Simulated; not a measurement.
# Ir2Y2, a composed functional: a self-consistent calculation at fixed positions

Program: an electronic-structure code (development build), plane waves with its own PAW datasets. The cell is a crystal's, with a point defect. It was generated, and needn't be a real material.

## Input

Lengths are in Å, energies in eV and positions fractional. Keys for the starting density, mixing and convergence are left out.

```yaml
crystal:
  lattice:
    - [3.429919, -0.049681, -3.443609]
    - [0.052115, 3.443825, 0.101796]
    - [3.487487, 0.153911, 3.501177]
  atoms:
    - { symbol: Ir, position: [0.995911, 0.998041, 0.994978] }
    - { symbol: "Y", position: [0.49664, 0.011493, 0.514963] }
    - { symbol: "Y", position: [0.995404, 0.515327, 0.498928] }
    - { symbol: Ir, position: [0.505543, 0.48319, 0.011486] }
kpoints:
  mp_grid: { grid: [4, 5, 4], shift: [0.0, 0.0, 0.0] }
magnetization:
  spin_polarized: false
scf:
  occupations: { method: fermi_dirac }
  lower_state_search: "off"
hamiltonian:
  pseudopotentials: { kind: paw }
  xc:
    exchange: { pbe: { weight: 1.0, kappa: 0.691, mu: 0.2127 } }
    correlation: pbe
basis:
  ecutwfc: 420
```

## Result

- Free energy: -31526.8515 eV per cell, -7881.7129 eV per atom (its zero depends on the PAW datasets)
- Energy extrapolated to zero smearing: -31526.7669 eV per cell
- Valence electrons: 56
- k-points at the start of the run: 42
- Spin: not polarised

Electrons near each atom are the smooth valence density's integral over a sphere (radii in Å: Ir 1.40, Y 1.40). The spheres may overlap, only waves up to 11 Å⁻¹ are summed, and the values aren't ionic charges.

| Atom | Electrons |
|---|---|
| Ir 1 | 15.71 |
| Y 2 | 9.14 |
| Y 3 | 9.13 |
| Ir 4 | 15.70 |

Long-wave Fourier components of the smooth valence density, as its integral over the cell times exp(-iG·r), in electrons:

| h k l | d, Å | Re | Im |
|---|---|---|---|
| 0 0 1 | 4.934 | 11.6 | 0.14 |
| 1 0 0 | 4.859 | 0.00 | 0.89 |
| 1 0 -1 | 3.468 | -0.03 | 0.07 |
| 1 0 1 | 3.457 | 0.03 | 1.19 |
| 0 1 0 | 3.438 | 0.07 | -0.91 |
| 0 1 1 | 2.908 | 0.05 | 0.50 |
| 1 -1 0 | 2.834 | 8.88 | -2.27 |
| 1 1 0 | 2.780 | 8.74 | 1.57 |
| 0 1 -1 | 2.742 | 0.12 | -2.37 |
| 1 -1 -1 | 2.516 | 24.4 | 0.57 |
| 1 1 1 | 2.475 | 23.9 | -0.29 |
| 0 0 2 | 2.467 | 23.5 | -1.33 |
| 2 0 0 | 2.430 | 23.5 | 0.26 |
| 1 -1 1 | 2.403 | 22.7 | -0.75 |

This state isn't known to be the ground state.
